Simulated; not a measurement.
# TiAuSn3, PBE with spin-orbit coupling: a self-consistent calculation at fixed positions

Program: an electronic-structure code (development build), plane waves with its own PAW datasets. The cell is a known structure type with other elements put in, then strained and with its atoms displaced. It was generated, and needn't be a real material.

## Input

Lengths are in Å, energies in eV and positions fractional. Keys for the starting density, mixing and convergence are left out.

```yaml
crystal:
  lattice:
    - [-0.018236, 4.675342, -0.009139]
    - [4.648045, -0.018236, 0.004581]
    - [2.309812, 2.338712, -5.200802]
  atoms:
    - { symbol: Ti, position: [0.965095, 0.032725, 0.025588], spin: 1, spin_axis: [-0.0039, 0.99999, -0.00195] }
    - { symbol: Au, position: [0.367665, 0.328518, 0.299542] }
    - { symbol: Sn, position: [0.57576, 0.583675, 0.81259] }
    - { symbol: Sn, position: [0.279392, 0.707699, 0.517085] }
    - { symbol: Sn, position: [0.715827, 0.229878, 0.506853] }
kpoints:
  mp_grid: { grid: [4, 4, 4], shift: [0.0, 0.0, 0.0] }
magnetization:
  noncollinear: true
  spin_orbit: true
scf:
  occupations: { method: gaussian, width: 0.0961 }
hamiltonian:
  pseudopotentials: { kind: paw_fr }
  xc: pbe
basis:
  ecutwfc: 420
```

## Result

- Free energy: -33762.1541 eV per cell, -6752.4308 eV per atom (its zero depends on the PAW datasets)
- Energy extrapolated to zero smearing: -33762.1452 eV per cell
- Valence electrons: 73
- k-points at the start of the run: 64
- Spin: spinor wavefunctions
- Total spin moment of the cell: about (-1.6, 1.5, 1.0) μB

Electrons near each atom are the smooth valence density's integral over a sphere (radii in Å: Ti 1.40, Au 1.40, Sn 1.40). The spheres may overlap, only waves up to 11 Å⁻¹ are summed, and the values aren't ionic charges. The spin moments are the program's own, under a smooth weight round each atom that overlaps its neighbours', so an atom can show some of a neighbour's spin and they needn't add up to the total.

| Atom | Electrons | Spin moment (x, y, z), μB |
|---|---|---|
| Ti 1 | 10.50 | -1.03, 0.98, 0.62 |
| Au 2 | 18.28 | -0.02, 0.02, 0.01 |
| Sn 3 | 12.55 | -0.01, 0.01, 0.00 |
| Sn 4 | 12.53 | -0.01, 0.01, 0.01 |
| Sn 5 | 12.56 | -0.01, 0.01, 0.01 |

Long-wave Fourier components of the smooth valence density, as its integral over the cell times exp(-iG·r), in electrons:

| h k l | d, Å | Re | Im |
|---|---|---|---|
| 0 0 1 | 5.199 | -13.4 | -4.59 |
| 1 0 1 | 4.270 | -1.50 | 6.36 |
| 1 0 0 | 4.258 | -14.5 | -4.21 |
| 0 1 0 | 4.246 | -8.54 | -9.95 |
| 0 1 1 | 4.240 | -9.28 | 1.12 |
| 1 -1 0 | 3.309 | 11.4 | 3.70 |
| 1 1 1 | 3.283 | 11.7 | -1.66 |
| 1 -1 1 | 2.797 | 17.5 | -3.96 |
| 1 0 2 | 2.789 | 15.9 | -5.20 |
| 1 -1 -1 | 2.786 | 22.9 | 6.23 |
| 0 1 -1 | 2.781 | 20.0 | 5.67 |
| 1 0 -1 | 2.779 | 19.4 | 5.86 |
| 1 1 2 | 2.778 | 19.9 | -4.21 |
| 0 1 2 | 2.776 | 17.5 | -6.09 |

This state isn't known to be the ground state.
